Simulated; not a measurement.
# TeMn2MgO12, r2SCAN: a self-consistent calculation at fixed positions

Program: an electronic-structure code (development build), plane waves with its own PAW datasets. The cell is a known structure type with other elements put in, at an estimated volume. It was generated, and needn't be a real material.

## Input

Lengths are in Å, energies in eV and positions fractional. Keys for the starting density, mixing and convergence are left out.

```yaml
crystal:
  lattice:
    - [2.69491063, 4.66772194, 0.0]
    - [-2.69491063, 4.66772194, 0.0]
    - [0.0, 0.0, 9.85396535]
  atoms:
    - { symbol: Te, position: [0.0, 0.0, 0.0] }
    - { symbol: Mn, position: [0.33333, 0.33334, 0.0] }
    - { symbol: Mn, position: [0.66667, 0.66666, 0.0] }
    - { symbol: Mg, position: [0.0, 0.0, 0.5] }
    - { symbol: O, position: [0.307, 0.693, 0.1045] }
    - { symbol: O, position: [0.0, 0.307, 0.1045] }
    - { symbol: O, position: [0.693, 0.0, 0.1045] }
    - { symbol: O, position: [0.0, 0.693, 0.8955] }
    - { symbol: O, position: [0.693, 0.307, 0.8955] }
    - { symbol: O, position: [0.307, 0.0, 0.8955] }
    - { symbol: O, position: [0.307, 0.693, 0.3769] }
    - { symbol: O, position: [0.0, 0.307, 0.3769] }
    - { symbol: O, position: [0.693, 0.0, 0.3769] }
    - { symbol: O, position: [0.0, 0.693, 0.6231] }
    - { symbol: O, position: [0.693, 0.307, 0.6231] }
    - { symbol: O, position: [0.307, 0.0, 0.6231] }
kpoints:
  mp_grid: { grid: [4, 4, 2], shift: [0.0, 0.0, 0.0] }
magnetization:
  spin_polarized: false
scf:
  occupations: { method: fermi_dirac }
  lower_state_search: "off"
hamiltonian:
  pseudopotentials: { kind: paw }
  xc: r2scan
basis:
  ecutwfc: 500
```

## Result

- Free energy: -23512.8663 eV per cell, -1469.5541 eV per atom (its zero depends on the PAW datasets)
- Energy extrapolated to zero smearing: -23512.2543 eV per cell
- Valence electrons: 128
- k-points at the start of the run: 8
- Spin: not polarised

Electrons near each atom are the smooth valence density's integral over a sphere (radii in Å: Te 1.40, Mn 1.40, Mg 1.40, O 0.95). The spheres may overlap, only waves up to 11 Å⁻¹ are summed, and the values aren't ionic charges.

| Atom | Electrons |
|---|---|
| Te 1 | 15.16 |
| Mn 2 | 14.31 |
| Mn 3 | 14.31 |
| Mg 4 | 9.75 |
| O 5 | 5.65 |
| O 6 | 5.65 |
| O 7 | 5.65 |
| O 8 | 5.65 |
| O 9 | 5.65 |
| O 10 | 5.65 |
| O 11 | 5.16 |
| O 12 | 5.16 |
| O 13 | 5.16 |
| O 14 | 5.16 |
| O 15 | 5.16 |
| O 16 | 5.16 |

Long-wave Fourier components of the smooth valence density, as its integral over the cell times exp(-iG·r), in electrons:

| h k l | d, Å | Re | Im |
|---|---|---|---|
| 0 0 1 | 9.854 | 36.5 | 0.00 |
| 0 0 2 | 4.927 | 54.7 | 0.00 |
| 1 1 0 | 4.668 | 14.1 | 0.00 |
| 0 1 0 | 4.668 | 14.1 | 0.00 |
| 1 0 0 | 4.668 | 14.1 | 0.00 |
| 1 1 1 | 4.218 | -8.28 | 0.00 |
| 1 1 -1 | 4.218 | -8.28 | 0.00 |
| 0 1 1 | 4.218 | -8.28 | 0.00 |
| 0 1 -1 | 4.218 | -8.28 | 0.00 |
| 1 0 1 | 4.218 | -8.28 | 0.00 |
| 1 0 -1 | 4.218 | -8.28 | 0.00 |
| 1 1 2 | 3.389 | 7.41 | 0.00 |
| 1 1 -2 | 3.389 | 7.41 | 0.00 |
| 0 1 2 | 3.389 | 7.41 | 0.00 |

This state isn't known to be the ground state.
